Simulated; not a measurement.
# Ga2P2Se2, PBE: a self-consistent calculation at fixed positions

Program: an electronic-structure code (development build), plane waves with its own PAW datasets. The cell is a known structure type with other elements put in, then strained and with its atoms displaced. It was generated, and needn't be a real material.

## Input

Lengths are in Å, energies in eV and positions fractional. Keys for the starting density, mixing and convergence are left out.

```yaml
crystal:
  lattice:
    - [-0.011466, 0.006553, 4.913334]
    - [3.573927, -0.003911, -0.008234]
    - [1.785732, 6.278582, -2.452404]
  atoms:
    - { symbol: Ga, position: [0.608991, 0.874317, 0.241646] }
    - { symbol: Ga, position: [0.384161, 0.108412, 0.755281] }
    - { symbol: P, position: [0.211188, 0.445797, 0.023867] }
    - { symbol: P, position: [0.773707, 0.510994, 0.002065] }
    - { symbol: Se, position: [0.216562, 0.805918, 0.429921] }
    - { symbol: Se, position: [0.794622, 0.216092, 0.567834] }
kpoints:
  mp_grid: { grid: [4, 5, 3], shift: [0.5, 0.0, 0.5] }
magnetization:
  spin_polarized: false
scf:
  occupations: { method: fermi_dirac }
  lower_state_search: "off"
hamiltonian:
  pseudopotentials: { kind: paw }
  xc: pbe
basis:
  ecutwfc: 420
```

## Result

- Free energy: -20014.2940 eV per cell, -3335.7157 eV per atom (its zero depends on the PAW datasets)
- Energy extrapolated to zero smearing: -20014.2556 eV per cell
- Valence electrons: 68
- k-points at the start of the run: 30
- Spin: not polarised

Electrons near each atom are the smooth valence density's integral over a sphere (radii in Å: Ga 1.40, P 1.39, Se 1.40). The spheres may overlap, only waves up to 11 Å⁻¹ are summed, and the values aren't ionic charges.

| Atom | Electrons |
|---|---|
| Ga 1 | 11.97 |
| Ga 2 | 11.90 |
| P 3 | 4.53 |
| P 4 | 4.58 |
| Se 5 | 14.93 |
| Se 6 | 14.92 |

Long-wave Fourier components of the smooth valence density, as its integral over the cell times exp(-iG·r), in electrons:

| h k l | d, Å | Re | Im |
|---|---|---|---|
| 0 0 1 | 6.284 | -17.4 | -0.81 |
| 1 0 0 | 4.580 | -8.72 | -0.51 |
| 1 0 -1 | 4.572 | -8.07 | -0.17 |
| 0 1 0 | 3.440 | 16.5 | -0.27 |
| 0 1 1 | 3.436 | 12.6 | 0.41 |
| 1 0 1 | 3.192 | -2.15 | 0.74 |
| 1 0 -2 | 3.184 | 1.25 | 0.93 |
| 0 0 2 | 3.142 | -0.24 | -0.77 |
| 1 -1 -1 | 2.897 | 3.31 | 1.30 |
| 1 1 0 | 2.884 | 2.20 | -3.77 |
| 0 1 -1 | 2.722 | -26.7 | -0.05 |
| 0 1 2 | 2.716 | -25.4 | -0.17 |
| 1 -1 0 | 2.634 | -19.3 | -0.51 |
| 1 -1 -2 | 2.627 | -18.2 | -0.44 |

This state isn't known to be the ground state.
